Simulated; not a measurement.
# RbF3V, ωPBEh: a self-consistent calculation at fixed positions

Program: an electronic-structure code (development build), plane waves with its own PAW datasets. The cell matches entry 4344528 of the Crystallography Open Database, at 1.028 times its volume per atom.

## Input

Lengths are in Å, energies in eV and positions fractional. Keys for the starting density, mixing and convergence are left out.

```yaml
crystal:
  lattice:
    - [4.220986, 0.0, 0.0]
    - [0.0, 4.220986, 0.0]
    - [0.0, 0.0, 4.220986]
  atoms:
    - { symbol: Rb, position: [0.0, 0.0, 0.0], spin: 0.0 }
    - { symbol: F, position: [0.5, 0.5, 0.0], spin: 0.0 }
    - { symbol: F, position: [0.0, 0.5, 0.5], spin: 0.0 }
    - { symbol: F, position: [0.5, 0.0, 0.5], spin: 0.0 }
    - { symbol: V, position: [0.5, 0.5, 0.5], spin: 2.0 }
kpoints:
  mp_grid: { grid: [4, 4, 4], shift: [0, 0, 0] }
magnetization:
  spin_polarized: true
scf:
  occupations: { method: fermi_dirac }
hamiltonian:
  pseudopotentials: { kind: paw }
  xc: wpbeh
basis:
  ecutwfc: 420
```

## Result

- Free energy: -8613.3496 eV per cell, -1722.6699 eV per atom (its zero depends on the PAW datasets)
- Energy extrapolated to zero smearing: -8613.3496 eV per cell
- Valence electrons: 43
- k-points at the start of the run: 10
- Spin: collinear
- Total spin moment of the cell: about 3.0 μB

Electrons near each atom are the smooth valence density's integral over a sphere (radii in Å: Rb 1.40, F 0.96, V 1.40). The spheres may overlap, only waves up to 11 Å⁻¹ are summed, and the values aren't ionic charges. The spin moments are the program's own, from other spheres that don't overlap.

| Atom | Electrons | Spin moment, μB |
|---|---|---|
| Rb 1 | 7.46 | 0.00 |
| F 2 | 6.76 | 0.03 |
| F 3 | 6.76 | 0.03 |
| F 4 | 6.76 | 0.03 |
| V 5 | 12.11 | 2.30 |

Long-wave Fourier components of the smooth valence density, as its integral over the cell times exp(-iG·r), in electrons:

| h k l | d, Å | Re | Im |
|---|---|---|---|
| 0 0 1 | 4.221 | -10.5 | 0.00 |
| 0 1 0 | 4.221 | -10.5 | 0.00 |
| 1 0 0 | 4.221 | -10.5 | 0.00 |
| 0 1 1 | 2.985 | 6.95 | 0.00 |
| 0 1 -1 | 2.985 | 6.95 | 0.00 |
| 1 0 1 | 2.985 | 6.95 | 0.00 |
| 1 0 -1 | 2.985 | 6.95 | 0.00 |
| 1 1 0 | 2.985 | 6.95 | 0.00 |
| 1 -1 0 | 2.985 | 6.95 | 0.00 |
| 1 1 1 | 2.437 | 10.3 | 0.00 |
| 1 1 -1 | 2.437 | 10.3 | 0.00 |
| 1 -1 1 | 2.437 | 10.3 | 0.00 |
| 1 -1 -1 | 2.437 | 10.3 | 0.00 |
| 0 0 2 | 2.111 | 21.1 | 0.00 |

This state isn't known to be the ground state. A hybrid can settle in a wrong state on a partly filled d or f shell, so these values are doubtful.
